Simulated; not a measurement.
# CaF6Ti, BLYP: a self-consistent calculation at fixed positions

Program: an electronic-structure code (development build), plane waves with its own PAW datasets. The cell is strained, with displaced atoms. It was generated, and needn't be a real material.

## Input

Lengths are in Å, energies in eV and positions fractional. Keys for the starting density, mixing and convergence are left out.

```yaml
crystal:
  lattice:
    - [2.982192, 1.656232, 4.848248]
    - [-2.949305, 1.677798, 4.820484]
    - [-2.947071, -5.08305, 0.01892]
  atoms:
    - { symbol: Ca, position: [0.992237, 0.512199, 0.511051] }
    - { symbol: F, position: [0.459634, 0.734548, 0.219757] }
    - { symbol: F, position: [0.960871, 0.233937, 0.736923] }
    - { symbol: F, position: [0.946378, 0.248129, 0.231317] }
    - { symbol: F, position: [0.516216, 0.285511, 0.762425] }
    - { symbol: F, position: [0.040883, 0.76965, 0.766102] }
    - { symbol: F, position: [0.030081, 0.775857, 0.282601] }
    - { symbol: Ti, position: [0.007711, 0.994759, 0.003055] }
kpoints:
  mp_grid: { grid: [4, 4, 4], shift: [0.5, 0.5, 0.5] }
magnetization:
  spin_polarized: false
scf:
  occupations: { method: fermi_dirac }
  lower_state_search: "off"
hamiltonian:
  pseudopotentials: { kind: paw }
  xc: blyp
basis:
  ecutwfc: 420
```

## Result

- Free energy: -9205.7725 eV per cell, -1150.7216 eV per atom (its zero depends on the PAW datasets)
- Energy extrapolated to zero smearing: -9205.7725 eV per cell
- Valence electrons: 64
- k-points at the start of the run: 32
- Spin: not polarised

Electrons near each atom are the smooth valence density's integral over a sphere (radii in Å: Ca 1.40, F 0.96, Ti 1.40). The spheres may overlap, only waves up to 11 Å⁻¹ are summed, and the values aren't ionic charges.

| Atom | Electrons |
|---|---|
| Ca 1 | 8.61 |
| F 2 | 6.70 |
| F 3 | 6.71 |
| F 4 | 6.68 |
| F 5 | 6.68 |
| F 6 | 6.71 |
| F 7 | 6.69 |
| Ti 8 | 11.33 |

Long-wave Fourier components of the smooth valence density, as its integral over the cell times exp(-iG·r), in electrons:

| h k l | d, Å | Re | Im |
|---|---|---|---|
| 1 1 0 | 4.845 | 15.1 | 0.07 |
| 0 0 1 | 4.826 | 2.95 | 0.56 |
| 0 1 0 | 4.825 | 2.16 | 0.83 |
| 1 0 -1 | 4.823 | 0.77 | -1.02 |
| 1 0 0 | 4.226 | 27.4 | -0.19 |
| 0 1 1 | 4.177 | 27.1 | -1.51 |
| 1 1 -1 | 4.146 | 27.5 | -1.24 |
| 1 1 1 | 2.976 | 2.72 | -2.01 |
| 1 -1 -1 | 2.966 | 1.57 | 0.09 |
| 2 1 -1 | 2.963 | 1.79 | -0.87 |
| 0 1 -1 | 2.956 | 1.62 | 0.60 |
| 1 2 0 | 2.947 | 2.52 | 0.09 |
| 1 0 -2 | 2.938 | 1.57 | -1.32 |
| 2 1 0 | 2.546 | 7.78 | -0.68 |

This state isn't known to be the ground state.
